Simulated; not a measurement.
# B2Sr2P4K4, PBEsol: a self-consistent calculation at fixed positions

Program: an electronic-structure code (development build), plane waves with its own PAW datasets. The cell is a known structure type with other elements put in, at an estimated volume, with no exact symmetry. It was generated, and needn't be a real material.

## Input

Lengths are in Å, energies in eV and positions fractional. Keys for the starting density, mixing and convergence are left out.

```yaml
crystal:
  lattice:
    - [0.07022997, -0.01604105, 6.34355391]
    - [6.54435555, 0.05895253, 0.07255526]
    - [3.30164854, 7.18182394, -3.15365564]
  atoms:
    - { symbol: B, position: [0.742736, 0.506703, 0.971079] }
    - { symbol: B, position: [0.293612, 0.489082, 0.014124] }
    - { symbol: Sr, position: [0.22967, 0.014823, 0.006281] }
    - { symbol: Sr, position: [0.751536, 0.976789, 0.993009] }
    - { symbol: P, position: [0.582215, 0.603926, 0.192218] }
    - { symbol: P, position: [0.4452, 0.404682, 0.824392] }
    - { symbol: P, position: [0.923619, 0.769588, 0.821686] }
    - { symbol: P, position: [0.0886, 0.205493, 0.188471] }
    - { symbol: K, position: [0.811742, 0.447111, 0.627757] }
    - { symbol: K, position: [0.177139, 0.581695, 0.35181] }
    - { symbol: K, position: [0.655843, 0.057565, 0.357811] }
    - { symbol: K, position: [0.310305, 0.946107, 0.631814] }
kpoints:
  mp_grid: { grid: [3, 3, 3], shift: [0.0, 0.0, 0.0] }
magnetization:
  spin_polarized: false
scf:
  occupations: { method: fermi_dirac }
  lower_state_search: "off"
hamiltonian:
  pseudopotentials: { kind: paw }
  xc: pbesol
basis:
  ecutwfc: 420
```

## Result

- Free energy: -16313.3823 eV per cell, -1359.4485 eV per atom (its zero depends on the PAW datasets)
- Energy extrapolated to zero smearing: -16313.3116 eV per cell
- Valence electrons: 82
- k-points at the start of the run: 14
- Spin: not polarised

Electrons near each atom are the smooth valence density's integral over a sphere (radii in Å: B 1.15, Sr 1.40, P 1.39, K 1.40). The spheres may overlap, only waves up to 11 Å⁻¹ are summed, and the values aren't ionic charges.

| Atom | Electrons |
|---|---|
| B 1 | 2.30 |
| B 2 | 2.23 |
| Sr 3 | 8.27 |
| Sr 4 | 8.27 |
| P 5 | 4.40 |
| P 6 | 4.47 |
| P 7 | 4.41 |
| P 8 | 4.37 |
| K 9 | 7.88 |
| K 10 | 7.87 |
| K 11 | 7.87 |
| K 12 | 7.87 |

Long-wave Fourier components of the smooth valence density, as its integral over the cell times exp(-iG·r), in electrons:

| h k l | d, Å | Re | Im |
|---|---|---|---|
| 0 0 1 | 7.143 | 8.64 | -1.10 |
| 0 1 1 | 5.990 | 6.26 | -0.90 |
| 0 1 0 | 5.908 | 6.30 | 1.73 |
| 1 0 -1 | 5.808 | 3.02 | -0.31 |
| 1 0 0 | 5.785 | -0.77 | 0.01 |
| 1 1 0 | 4.605 | -0.80 | -0.76 |
| 1 -1 -1 | 4.504 | 1.43 | 0.28 |
| 1 1 1 | 3.886 | 9.96 | 1.76 |
| 0 1 2 | 3.884 | 8.51 | -0.81 |
| 1 1 -1 | 3.855 | -7.60 | 0.55 |
| 1 -1 -2 | 3.838 | 11.6 | 0.71 |
| 1 0 -2 | 3.818 | 2.46 | 1.58 |
| 0 1 -1 | 3.817 | 8.38 | 0.56 |
| 1 0 1 | 3.798 | -1.09 | 0.60 |

This state isn't known to be the ground state.
